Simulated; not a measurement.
# Be2O2ErCo2Si2, PBE: a self-consistent calculation at fixed positions

Program: an electronic-structure code (development build), plane waves with its own PAW datasets. The cell is a stack of two films. It was generated, and needn't be a real material.

## Input

Lengths are in Å, energies in eV and positions fractional. Keys for the starting density, mixing and convergence are left out.

```yaml
crystal:
  lattice:
    - [4.57126, -0.007241, 0.002812]
    - [-0.351739, -3.28421, 0.011614]
    - [0.004445, -0.026039, 7.179966]
  atoms:
    - { symbol: Be, position: [0.282691, 0.548865, 0.213223] }
    - { symbol: Be, position: [0.732948, 0.196101, 0.138365] }
    - { symbol: O, position: [0.524601, 0.671191, 0.097097] }
    - { symbol: O, position: [0.994884, 0.414591, 0.048312] }
    - { symbol: Er, position: [0.369319, 0.129953, 0.897461] }
    - { symbol: Co, position: [0.369853, 0.627052, 0.556304] }
    - { symbol: Co, position: [0.888615, 0.13364, 0.542151] }
    - { symbol: Si, position: [0.409663, 0.06773, 0.380904] }
    - { symbol: Si, position: [0.918038, 0.618491, 0.701685] }
kpoints:
  mp_grid: { grid: [4, 6, 3], shift: [0.5, 0.0, 0.5] }
magnetization:
  spin_polarized: false
scf:
  occupations: { method: fermi_dirac }
  lower_state_search: "off"
hamiltonian:
  pseudopotentials: { kind: paw }
  xc: pbe
basis:
  ecutwfc: 420
```

## Result

- Free energy: -24931.0428 eV per cell, -2770.1159 eV per atom (its zero depends on the PAW datasets)
- Energy extrapolated to zero smearing: -24930.7345 eV per cell
- Valence electrons: 80
- k-points at the start of the run: 36
- Spin: not polarised

Electrons near each atom are the smooth valence density's integral over a sphere (radii in Å: Be 1.31, O 0.95, Er 1.40, Co 1.39, Si 1.40). The spheres may overlap, only waves up to 11 Å⁻¹ are summed, and the values aren't ionic charges.

| Atom | Electrons |
|---|---|
| Be 1 | 4.18 |
| Be 2 | 3.39 |
| O 3 | 5.87 |
| O 4 | 5.77 |
| Er 5 | 20.22 |
| Co 6 | 17.29 |
| Co 7 | 17.17 |
| Si 8 | 4.42 |
| Si 9 | 4.19 |

Long-wave Fourier components of the smooth valence density, as its integral over the cell times exp(-iG·r), in electrons:

| h k l | d, Å | Re | Im |
|---|---|---|---|
| 0 0 1 | 7.180 | -6.34 | 14.9 |
| 1 0 0 | 4.546 | -11.2 | -13.5 |
| 1 0 1 | 3.844 | -1.90 | -10.3 |
| 1 0 -1 | 3.837 | -16.3 | -4.19 |
| 0 0 2 | 3.590 | 30.3 | -8.24 |
| 0 1 0 | 3.285 | 3.61 | -9.91 |
| 0 1 1 | 2.995 | 8.23 | -0.52 |
| 0 1 -1 | 2.979 | -3.90 | -13.7 |
| 1 0 2 | 2.820 | 10.3 | -10.7 |
| 1 0 -2 | 2.815 | -9.20 | 5.64 |
| 1 -1 0 | 2.806 | -1.67 | 15.0 |
| 1 -1 -1 | 2.618 | -4.11 | -27.9 |
| 1 -1 1 | 2.609 | 3.50 | -27.0 |
| 1 1 0 | 2.539 | 7.15 | -6.91 |

This state isn't known to be the ground state.
